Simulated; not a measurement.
# Ga2, a composed functional: a self-consistent calculation at fixed positions

Program: an electronic-structure code (development build), plane waves with its own PAW datasets. The system is an isolated atom, molecule or cluster in a periodic box.

## Input

Lengths are in Å, energies in eV and positions fractional. Keys for the starting density, mixing and convergence are left out.

```yaml
crystal:
  lattice:
    - [11.395387, 0.0, 0.0]
    - [0.0, 11.269613, 0.0]
    - [0.0, 0.0, 10.78225]
  atoms:
    - { symbol: Ga, position: [0.576153282, 0.420719906, 0.467433411], spin: 2.0 }
    - { symbol: Ga, position: [0.423846718, 0.579280094, 0.532566589] }
kpoints:
  mp_grid: { grid: [1, 1, 1], shift: [0, 0, 0] }
magnetization:
  spin_polarized: true
scf:
  occupations: { method: cold, width: 0.0584 }
hamiltonian:
  pseudopotentials: { kind: paw }
  xc: { exchange: pbe, correlation: pbe, exx: { coeff: 0.088 } }
basis:
  ecutwfc: 420
```

## Result

- Free energy: -7562.5640 eV per cell, -3781.2820 eV per atom (its zero depends on the PAW datasets)
- Valence electrons: 26
- k-points at the start of the run: 1
- Spin: collinear
- Total spin moment of the cell: about 2.0 μB

Electrons near each atom are the smooth valence density's integral over a sphere (radii in Å: Ga 1.40). The spheres may overlap, only waves up to 11 Å⁻¹ are summed, and the values aren't ionic charges. The spin moments are the program's own, from other spheres that don't overlap.

| Atom | Electrons | Spin moment, μB |
|---|---|---|
| Ga 1 | 11.63 | 0.26 |
| Ga 2 | 11.63 | 0.26 |

Long-wave Fourier components of the smooth valence density, as its integral over the cell times exp(-iG·r), in electrons:

| h k l | d, Å | Re | Im |
|---|---|---|---|
| 1 0 0 | 11.395 | -22.3 | 0.00 |
| 0 1 0 | 11.270 | -22.0 | 0.00 |
| 0 0 1 | 10.782 | -24.5 | 0.00 |
| 1 1 0 | 8.013 | 24.4 | 0.00 |
| 1 -1 0 | 8.013 | 13.5 | 0.00 |
| 1 0 1 | 7.832 | 23.2 | 0.00 |
| 1 0 -1 | 7.832 | 18.8 | 0.00 |
| 0 1 1 | 7.791 | 18.3 | 0.00 |
| 0 1 -1 | 7.791 | 23.3 | 0.00 |
| 1 1 1 | 6.431 | -22.8 | 0.00 |
| 1 1 -1 | 6.431 | -23.3 | 0.00 |
| 1 -1 1 | 6.431 | -16.7 | 0.00 |
| 1 -1 -1 | 6.431 | -8.81 | 0.00 |
| 2 0 0 | 5.698 | 13.1 | 0.00 |

This state isn't known to be the ground state.
